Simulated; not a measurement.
# InEr, r2SCAN: a self-consistent calculation at fixed positions

Program: an electronic-structure code (development build), plane waves with its own PAW datasets. The cell matches entry 2310306 of the Crystallography Open Database, at 1.024 times its volume per atom.

## Input

Lengths are in Å, energies in eV and positions fractional. Keys for the starting density, mixing and convergence are left out.

```yaml
crystal:
  lattice:
    - [3.77481, 0.0, 0.0]
    - [0.0, 3.77481, 0.0]
    - [0.0, 0.0, 3.77481]
  atoms:
    - { symbol: In, position: [0.5, 0.5, 0.5] }
    - { symbol: Er, position: [0.0, 0.0, 0.0] }
kpoints:
  mp_grid: { grid: [5, 5, 5], shift: [0.0, 0.0, 0.0] }
magnetization:
  spin_polarized: false
scf:
  occupations: { method: fermi_dirac }
  lower_state_search: standard
hamiltonian:
  pseudopotentials: { kind: paw }
  xc: r2scan
basis:
  ecutwfc: 500
```

## Result

- Free energy: -17709.7161 eV per cell, -8854.8580 eV per atom (its zero depends on the PAW datasets)
- Energy extrapolated to zero smearing: -17709.5220 eV per cell
- Valence electrons: 35
- k-points at the start of the run: 63 (the crystal's symmetry wasn't imposed)
- Spin: not polarised

Electrons near each atom are the smooth valence density's integral over a sphere (radii in Å: In 1.40, Er 1.40). The spheres may overlap, only waves up to 11 Å⁻¹ are summed, and the values aren't ionic charges.

| Atom | Electrons |
|---|---|
| In 1 | 11.52 |
| Er 2 | 19.95 |

Long-wave Fourier components of the smooth valence density, as its integral over the cell times exp(-iG·r), in electrons:

| h k l | d, Å | Re | Im |
|---|---|---|---|
| 0 0 1 | 3.775 | 7.44 | 0.00 |
| 0 1 0 | 3.775 | 7.44 | 0.00 |
| 1 0 0 | 3.775 | 7.44 | 0.00 |
| 0 1 1 | 2.669 | 20.1 | 0.00 |
| 0 1 -1 | 2.669 | 20.1 | 0.00 |
| 1 0 1 | 2.669 | 20.1 | 0.00 |
| 1 0 -1 | 2.669 | 20.1 | 0.00 |
| 1 1 0 | 2.669 | 20.1 | 0.00 |
| 1 -1 0 | 2.669 | 20.1 | 0.00 |
| 1 1 1 | 2.179 | 6.10 | 0.00 |
| 1 1 -1 | 2.179 | 6.10 | 0.00 |
| 1 -1 1 | 2.179 | 6.10 | 0.00 |
| 1 -1 -1 | 2.179 | 6.10 | 0.00 |
| 0 0 2 | 1.887 | 14.0 | 0.00 |

This state isn't known to be the ground state.
